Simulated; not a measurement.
# O3CoLa, PBE with spin-orbit coupling: a self-consistent calculation at fixed positions

Program: an electronic-structure code (development build), plane waves with its own PAW datasets. The cell is a known structure type with other elements put in, at an estimated volume. It was generated, and needn't be a real material.

## Input

Lengths are in Å, energies in eV and positions fractional. Keys for the starting density, mixing and convergence are left out.

```yaml
crystal:
  lattice:
    - [3.877706, 0.0, 0.0]
    - [0.0, 3.877706, 0.0]
    - [0.0, 0.0, 3.877706]
  atoms:
    - { symbol: O, position: [0.5, 0.5, 0.0] }
    - { symbol: O, position: [0.0, 0.5, 0.5] }
    - { symbol: O, position: [0.5, 0.0, 0.5] }
    - { symbol: Co, position: [0.5, 0.5, 0.5] }
    - { symbol: La, position: [0.0, 0.0, 0.0] }
kpoints:
  mp_grid: { grid: [5, 5, 5], shift: [0.5, 0.5, 0.5] }
magnetization:
  noncollinear: true
  spin_orbit: true
scf:
  occupations: { method: gaussian, width: 0.1267 }
hamiltonian:
  pseudopotentials: { kind: paw_fr }
  xc: pbe
basis:
  ecutwfc: 420
```

## Result

- Free energy: -13087.4331 eV per cell, -2617.4866 eV per atom (its zero depends on the PAW datasets)
- Energy extrapolated to zero smearing: -13087.4087 eV per cell
- Valence electrons: 46
- k-points at the start of the run: 10
- Spin: spinor wavefunctions, with every site's spin moment under 0.01 μB

Electrons near each atom are the smooth valence density's integral over a sphere (radii in Å: O 0.95, Co 1.39, La 1.40). The spheres may overlap, only waves up to 11 Å⁻¹ are summed, and the values aren't ionic charges.

| Atom | Electrons |
|---|---|
| O 1 | 5.67 |
| O 2 | 5.67 |
| O 3 | 5.67 |
| Co 4 | 17.65 |
| La 5 | 8.08 |

Long-wave Fourier components of the smooth valence density, as its integral over the cell times exp(-iG·r), in electrons:

| h k l | d, Å | Re | Im |
|---|---|---|---|
| 0 0 1 | 3.878 | -13.2 | 0.00 |
| 0 1 0 | 3.878 | -13.2 | 0.00 |
| 1 0 0 | 3.878 | -13.2 | 0.00 |
| 0 1 1 | 2.742 | 11.0 | 0.00 |
| 0 1 -1 | 2.742 | 11.0 | 0.00 |
| 1 0 1 | 2.742 | 11.0 | 0.00 |
| 1 0 -1 | 2.742 | 11.0 | 0.00 |
| 1 1 0 | 2.742 | 11.0 | 0.00 |
| 1 -1 0 | 2.742 | 11.0 | 0.00 |
| 1 1 1 | 2.239 | 2.09 | 0.00 |
| 1 1 -1 | 2.239 | 2.09 | 0.00 |
| 1 -1 1 | 2.239 | 2.09 | 0.00 |
| 1 -1 -1 | 2.239 | 2.09 | 0.00 |
| 0 0 2 | 1.939 | 19.1 | 0.00 |

A later search on this cell and these settings reached a state 40 meV per atom lower, so the state above isn't the ground state.
